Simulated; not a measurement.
# K2PtCl6, PBE0: a self-consistent calculation at fixed positions

Program: an electronic-structure code (development build), plane waves with its own PAW datasets. The cell matches entry 2105525 of the Crystallography Open Database, at 1.029 times its volume per atom.

## Input

Lengths are in Å, energies in eV and positions fractional. Keys for the starting density, mixing and convergence are left out.

```yaml
crystal:
  lattice:
    - [0.0, 4.88306, 4.88306]
    - [4.88306, 0.0, 4.88306]
    - [4.88306, 4.88306, 0.0]
  atoms:
    - { symbol: K, position: [0.25, 0.25, 0.25] }
    - { symbol: K, position: [0.75, 0.75, 0.75] }
    - { symbol: Pt, position: [0.0, 0.0, 0.0] }
    - { symbol: Cl, position: [0.76074, 0.23926, 0.23926] }
    - { symbol: Cl, position: [0.23926, 0.76074, 0.23926] }
    - { symbol: Cl, position: [0.23926, 0.76074, 0.76074] }
    - { symbol: Cl, position: [0.76074, 0.23926, 0.76074] }
    - { symbol: Cl, position: [0.23926, 0.23926, 0.76074] }
    - { symbol: Cl, position: [0.76074, 0.76074, 0.23926] }
kpoints:
  mp_grid: { grid: [2, 2, 2], shift: [0, 0, 0] }
magnetization:
  spin_polarized: false
scf:
  occupations: { method: gaussian, width: 0.0387 }
hamiltonian:
  pseudopotentials: { kind: paw }
  xc: pbe0
basis:
  ecutwfc: 420
```

## Result

The hybrid ran on the mesh above. Its free energy and density were then corrected to a 3×3×3 mesh, by adding the change that a PBE run showed between the two meshes.

- Free energy: -22093.7535 eV per cell, -2454.8615 eV per atom (its zero depends on the PAW datasets)
- Valence electrons: 78
- k-points at the start of the run: 3
- Spin: not polarised

Electrons near each atom are the smooth valence density's integral over a sphere (radii in Å: K 1.40, Pt 1.40, Cl 1.28). The spheres may overlap, only waves up to 11 Å⁻¹ are summed, and the values aren't ionic charges.

| Atom | Electrons |
|---|---|
| K 1 | 7.79 |
| K 2 | 7.79 |
| Pt 3 | 17.12 |
| Cl 4 | 6.25 |
| Cl 5 | 6.25 |
| Cl 6 | 6.25 |
| Cl 7 | 6.25 |
| Cl 8 | 6.25 |
| Cl 9 | 6.25 |

Long-wave Fourier components of the smooth valence density, as its integral over the cell times exp(-iG·r), in electrons:

| h k l | d, Å | Re | Im |
|---|---|---|---|
| 0 0 1 | 5.638 | 17.6 | 0.00 |
| 0 1 0 | 5.638 | 17.6 | 0.00 |
| 1 0 0 | 5.638 | 17.6 | 0.00 |
| 1 1 1 | 5.638 | 17.6 | 0.00 |
| 0 1 1 | 4.883 | 11.6 | 0.00 |
| 1 0 1 | 4.883 | 11.6 | 0.00 |
| 1 1 0 | 4.883 | 11.6 | 0.00 |
| 1 2 1 | 3.453 | 14.9 | 0.00 |
| 2 1 1 | 3.453 | 14.9 | 0.00 |
| 0 1 -1 | 3.453 | 14.9 | 0.00 |
| 1 0 -1 | 3.453 | 14.9 | 0.00 |
| 1 1 2 | 3.453 | 14.9 | 0.00 |
| 1 -1 0 | 3.453 | 14.9 | 0.00 |
| 0 1 2 | 2.945 | 10.1 | 0.00 |

This state isn't known to be the ground state.
